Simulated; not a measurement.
# Na6B2P4, r2SCAN: a self-consistent calculation at fixed positions

Program: an electronic-structure code (development build), plane waves with its own PAW datasets. The cell is a known structure type with other elements put in, at an estimated volume. It was generated, and needn't be a real material.

## Input

Lengths are in Å, energies in eV and positions fractional. Keys for the starting density, mixing and convergence are left out.

```yaml
crystal:
  lattice:
    - [0.0, 0.0, 5.881497]
    - [6.555106, 0.0, 0.0]
    - [3.277553, 6.384768, -2.940748]
  atoms:
    - { symbol: Na, position: [0.25, 0.5, 0.0] }
    - { symbol: Na, position: [0.75, 0.5, 0.0] }
    - { symbol: B, position: [0.25, 0.0, 0.0] }
    - { symbol: B, position: [0.75, 0.0, 0.0] }
    - { symbol: P, position: [0.10055, 0.09575, 0.2011] }
    - { symbol: P, position: [0.89945, 0.90425, 0.7989] }
    - { symbol: P, position: [0.39945, 0.29685, 0.7989] }
    - { symbol: P, position: [0.60055, 0.70315, 0.2011] }
    - { symbol: Na, position: [0.30794, 0.00409, 0.61588] }
    - { symbol: Na, position: [0.69206, 0.99591, 0.38412] }
    - { symbol: Na, position: [0.19206, 0.61997, 0.38412] }
    - { symbol: Na, position: [0.80794, 0.38003, 0.61588] }
kpoints:
  mp_grid: { grid: [4, 3, 3], shift: [0.5, 0.0, 0.0] }
magnetization:
  spin_polarized: false
scf:
  occupations: { method: fermi_dirac, width: 0.0613 }
  lower_state_search: "off"
hamiltonian:
  pseudopotentials: { kind: paw }
  xc: r2scan
basis:
  ecutwfc: 500
```

## Result

- Free energy: -12282.6592 eV per cell, -1023.5549 eV per atom (its zero depends on the PAW datasets)
- Energy extrapolated to zero smearing: -12282.6592 eV per cell
- Valence electrons: 80
- k-points at the start of the run: 12
- Spin: not polarised

Electrons near each atom are the smooth valence density's integral over a sphere (radii in Å: Na 1.40, B 1.15, P 1.39). The spheres may overlap, only waves up to 11 Å⁻¹ are summed, and the values aren't ionic charges.

| Atom | Electrons |
|---|---|
| Na 1 | 8.40 |
| Na 2 | 8.40 |
| B 3 | 2.26 |
| B 4 | 2.26 |
| P 5 | 4.44 |
| P 6 | 4.44 |
| P 7 | 4.44 |
| P 8 | 4.44 |
| Na 9 | 8.29 |
| Na 10 | 8.29 |
| Na 11 | 8.29 |
| Na 12 | 8.29 |

Long-wave Fourier components of the smooth valence density, as its integral over the cell times exp(-iG·r), in electrons:

| h k l | d, Å | Re | Im |
|---|---|---|---|
| 0 0 1 | 6.385 | 1.97 | 0.00 |
| 0 1 0 | 5.832 | -2.75 | 0.00 |
| 0 1 1 | 5.832 | -2.75 | 0.00 |
| 1 1 -1 | 3.611 | -8.07 | 0.00 |
| 1 -1 -2 | 3.611 | 8.07 | 0.00 |
| 1 1 1 | 3.611 | 8.07 | 0.00 |
| 1 -1 0 | 3.611 | -8.07 | 0.00 |
| 0 1 2 | 3.570 | -22.1 | 0.00 |
| 0 1 -1 | 3.570 | -22.1 | 0.00 |
| 0 2 1 | 3.278 | -9.63 | 0.00 |
| 0 0 2 | 3.192 | 12.9 | 0.00 |
| 2 0 -1 | 2.941 | 18.0 | 0.00 |
| 0 2 0 | 2.916 | 27.7 | 0.00 |
| 0 2 2 | 2.916 | 27.7 | 0.00 |

This state isn't known to be the ground state.
